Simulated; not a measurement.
# Os2As2Cd2O2, PBE: a self-consistent calculation at fixed positions

Program: an electronic-structure code (development build), plane waves with its own PAW datasets. The cell is a known structure type with other elements put in, then strained and with its atoms displaced. It was generated, and needn't be a real material.

## Input

Lengths are in Å, energies in eV and positions fractional. Keys for the starting density, mixing and convergence are left out.

```yaml
crystal:
  lattice:
    - [3.885519, 0.073594, -0.101744]
    - [0.073594, 3.748509, -0.067651]
    - [-0.222671, -0.148056, 8.302841]
  atoms:
    - { symbol: Os, position: [0.247033, 0.21032, 0.128962] }
    - { symbol: Os, position: [0.769571, 0.717726, 0.869517] }
    - { symbol: As, position: [0.25293, 0.273681, 0.696904] }
    - { symbol: As, position: [0.752245, 0.716485, 0.299539] }
    - { symbol: Cd, position: [0.753982, 0.262702, 0.514857] }
    - { symbol: Cd, position: [0.279711, 0.762846, 0.498372] }
    - { symbol: O, position: [0.758542, 0.270571, 0.997718] }
    - { symbol: O, position: [0.227576, 0.743538, 0.990693] }
kpoints:
  mp_grid: { grid: [5, 5, 2], shift: [0.0, 0.5, 0.5] }
magnetization:
  spin_polarized: false
scf:
  occupations: { method: fermi_dirac }
  lower_state_search: "off"
hamiltonian:
  pseudopotentials: { kind: paw }
  xc: pbe
basis:
  ecutwfc: 420
```

## Result

- Free energy: -50113.0504 eV per cell, -6264.1313 eV per atom (its zero depends on the PAW datasets)
- Energy extrapolated to zero smearing: -50112.9290 eV per cell
- Valence electrons: 114
- k-points at the start of the run: 25
- Spin: not polarised

Electrons near each atom are the smooth valence density's integral over a sphere (radii in Å: Os 1.40, As 1.40, Cd 1.40, O 0.95). The spheres may overlap, only waves up to 11 Å⁻¹ are summed, and the values aren't ionic charges.

| Atom | Electrons |
|---|---|
| Os 1 | 14.51 |
| Os 2 | 14.68 |
| As 3 | 14.38 |
| As 4 | 14.20 |
| Cd 5 | 19.30 |
| Cd 6 | 19.28 |
| O 7 | 5.60 |
| O 8 | 5.62 |

Long-wave Fourier components of the smooth valence density, as its integral over the cell times exp(-iG·r), in electrons:

| h k l | d, Å | Re | Im |
|---|---|---|---|
| 0 0 1 | 8.290 | -14.8 | 1.97 |
| 0 0 2 | 4.145 | 21.2 | -2.35 |
| 1 0 0 | 3.879 | 0.00 | 0.20 |
| 0 1 0 | 3.745 | -4.41 | 0.00 |
| 1 0 -1 | 3.586 | -0.19 | -0.61 |
| 0 1 -1 | 3.458 | -6.38 | 3.14 |
| 1 0 1 | 3.446 | 8.85 | 0.53 |
| 0 1 1 | 3.370 | 7.85 | -2.61 |
| 1 0 -2 | 2.909 | 24.7 | -1.42 |
| 0 1 -2 | 2.828 | 32.9 | 3.82 |
| 0 0 3 | 2.764 | -13.6 | 4.37 |
| 1 0 2 | 2.762 | -26.2 | 0.67 |
| 1 1 0 | 2.746 | -2.04 | -7.82 |
| 0 1 2 | 2.732 | -27.9 | -3.86 |

This state isn't known to be the ground state.
